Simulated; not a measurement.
# CdNi3N, a composed functional: a self-consistent calculation at fixed positions

Program: an electronic-structure code (development build), plane waves with its own PAW datasets. The cell is strained, with displaced atoms. It was generated, and needn't be a real material.

## Input

Lengths are in Å, energies in eV and positions fractional. Keys for the starting density, mixing and convergence are left out.

```yaml
crystal:
  lattice:
    - [3.981375, 0.02552, -0.001545]
    - [0.02552, 3.89701, -0.06624]
    - [-0.001545, -0.06624, 3.955161]
  atoms:
    - { symbol: Cd, position: [0.005697, 0.022334, 0.010066], spin: 0.0 }
    - { symbol: Ni, position: [0.981324, 0.470143, 0.461323], spin: 2.0 }
    - { symbol: Ni, position: [0.469675, 0.965832, 0.527731], spin: 2.0 }
    - { symbol: Ni, position: [0.460628, 0.481827, 0.919814], spin: 2.0 }
    - { symbol: "N", position: [0.48732, 0.525045, 0.488813], spin: 0.0 }
kpoints:
  mp_grid: { grid: [5, 5, 5], shift: [0, 0, 0] }
magnetization:
  spin_polarized: true
scf:
  occupations: { method: fermi_dirac }
hamiltonian:
  pseudopotentials: { kind: paw }
  xc: { exchange: pbesol, correlation: pbesol, exx: { coeff: 0.107 } }
basis:
  ecutwfc: 420
```

## Result

- Free energy: -25997.5558 eV per cell, -5199.5112 eV per atom (its zero depends on the PAW datasets)
- Energy extrapolated to zero smearing: -25997.5309 eV per cell
- Valence electrons: 79
- k-points at the start of the run: 63
- Spin: collinear, with every site's spin moment under 0.01 μB

Electrons near each atom are the smooth valence density's integral over a sphere (radii in Å: Cd 1.40, Ni 1.38, N 1.02). The spheres may overlap, only waves up to 11 Å⁻¹ are summed, and the values aren't ionic charges.

| Atom | Electrons |
|---|---|
| Cd 1 | 18.86 |
| Ni 2 | 17.82 |
| Ni 3 | 18.18 |
| Ni 4 | 18.20 |
| N 5 | 5.12 |

Long-wave Fourier components of the smooth valence density, as its integral over the cell times exp(-iG·r), in electrons:

| h k l | d, Å | Re | Im |
|---|---|---|---|
| 1 0 0 | 3.981 | -2.75 | -5.71 |
| 0 0 1 | 3.954 | -4.64 | 5.07 |
| 0 1 0 | 3.895 | -3.50 | -2.89 |
| 0 1 -1 | 2.823 | 4.61 | -2.45 |
| 1 0 -1 | 2.806 | 2.36 | 10.1 |
| 1 0 1 | 2.805 | 7.03 | -14.3 |
| 1 1 0 | 2.802 | 3.32 | -7.06 |
| 1 -1 0 | 2.766 | 2.38 | 5.05 |
| 0 1 1 | 2.729 | 3.53 | -5.48 |
| 1 1 -1 | 2.313 | 41.3 | 4.64 |
| 1 -1 1 | 2.292 | 40.5 | 6.31 |
| 1 1 1 | 2.260 | 36.3 | 15.0 |
| 1 -1 -1 | 2.242 | 40.8 | -4.67 |
| 2 0 0 | 1.991 | 40.2 | 10.9 |

This state isn't known to be the ground state.
